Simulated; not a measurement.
# Sb2ZrH2O6, LDA: a self-consistent calculation at fixed positions

Program: an electronic-structure code (development build), plane waves with its own PAW datasets. The cell is a known structure type with other elements put in, at an estimated volume, with no exact symmetry. It was generated, and needn't be a real material.

## Input

Lengths are in Å, energies in eV and positions fractional. Keys for the starting density, mixing and convergence are left out.

```yaml
crystal:
  lattice:
    - [5.76224069, -0.02036689, 0.07366176]
    - [-2.89875811, 4.92987364, -0.14609509]
    - [0.07585087, -0.1299169, 5.8097524]
  atoms:
    - { symbol: Sb, position: [0.339755, 0.683586, 0.273688] }
    - { symbol: Sb, position: [0.679281, 0.376787, 0.722663] }
    - { symbol: Zr, position: [0.996088, 0.996741, 0.998729] }
    - { symbol: H, position: [0.313578, 0.681348, 0.544259] }
    - { symbol: H, position: [0.656158, 0.298523, 0.45384] }
    - { symbol: O, position: [0.159203, 0.809669, 0.226449] }
    - { symbol: O, position: [0.175256, 0.361309, 0.237623] }
    - { symbol: O, position: [0.600007, 0.804729, 0.215673] }
    - { symbol: O, position: [0.82916, 0.158961, 0.781212] }
    - { symbol: O, position: [0.840386, 0.672334, 0.771697] }
    - { symbol: O, position: [0.346831, 0.191586, 0.800275] }
kpoints:
  mp_grid: { grid: [4, 4, 3], shift: [0.0, 0.0, 0.0] }
magnetization:
  spin_polarized: false
scf:
  occupations: { method: fermi_dirac }
hamiltonian:
  pseudopotentials: { kind: paw }
  xc: lda
basis:
  ecutwfc: 420
```

## Result

- Free energy: -20088.2572 eV per cell, -1826.2052 eV per atom (its zero depends on the PAW datasets)
- Energy extrapolated to zero smearing: -20088.2572 eV per cell
- Valence electrons: 80
- k-points at the start of the run: 26
- Spin: not polarised

Electrons near each atom are the smooth valence density's integral over a sphere (radii in Å: Sb 1.40, Zr 1.40, H 0.66, O 0.95). The spheres may overlap, only waves up to 11 Å⁻¹ are summed, and the values aren't ionic charges.

| Atom | Electrons |
|---|---|
| Sb 1 | 18.49 |
| Sb 2 | 15.99 |
| Zr 3 | 10.04 |
| H 4 | 0.76 |
| H 5 | 0.72 |
| O 6 | 6.06 |
| O 7 | 6.04 |
| O 8 | 6.75 |
| O 9 | 5.70 |
| O 10 | 6.32 |
| O 11 | 5.88 |

Long-wave Fourier components of the smooth valence density, as its integral over the cell times exp(-iG·r), in electrons:

| h k l | d, Å | Re | Im |
|---|---|---|---|
| 0 0 1 | 5.804 | 9.57 | -0.32 |
| 1 -1 0 | 4.984 | 0.83 | 0.21 |
| 1 0 0 | 4.957 | 0.08 | -0.73 |
| 0 1 0 | 4.916 | -2.24 | 3.80 |
| 1 -1 1 | 3.868 | 37.8 | 4.96 |
| 0 1 -1 | 3.836 | -14.9 | 0.87 |
| 1 0 -1 | 3.770 | 36.8 | -2.64 |
| 1 0 1 | 3.769 | -18.6 | 2.29 |
| 1 -1 -1 | 3.700 | -16.4 | -4.47 |
| 0 1 1 | 3.672 | 35.8 | -1.45 |
| 0 0 2 | 2.902 | -34.1 | 1.30 |
| 2 -1 0 | 2.880 | 15.8 | -0.89 |
| 1 -2 0 | 2.856 | 14.0 | 6.38 |
| 1 1 0 | 2.841 | 14.9 | -2.57 |

This state isn't known to be the ground state.
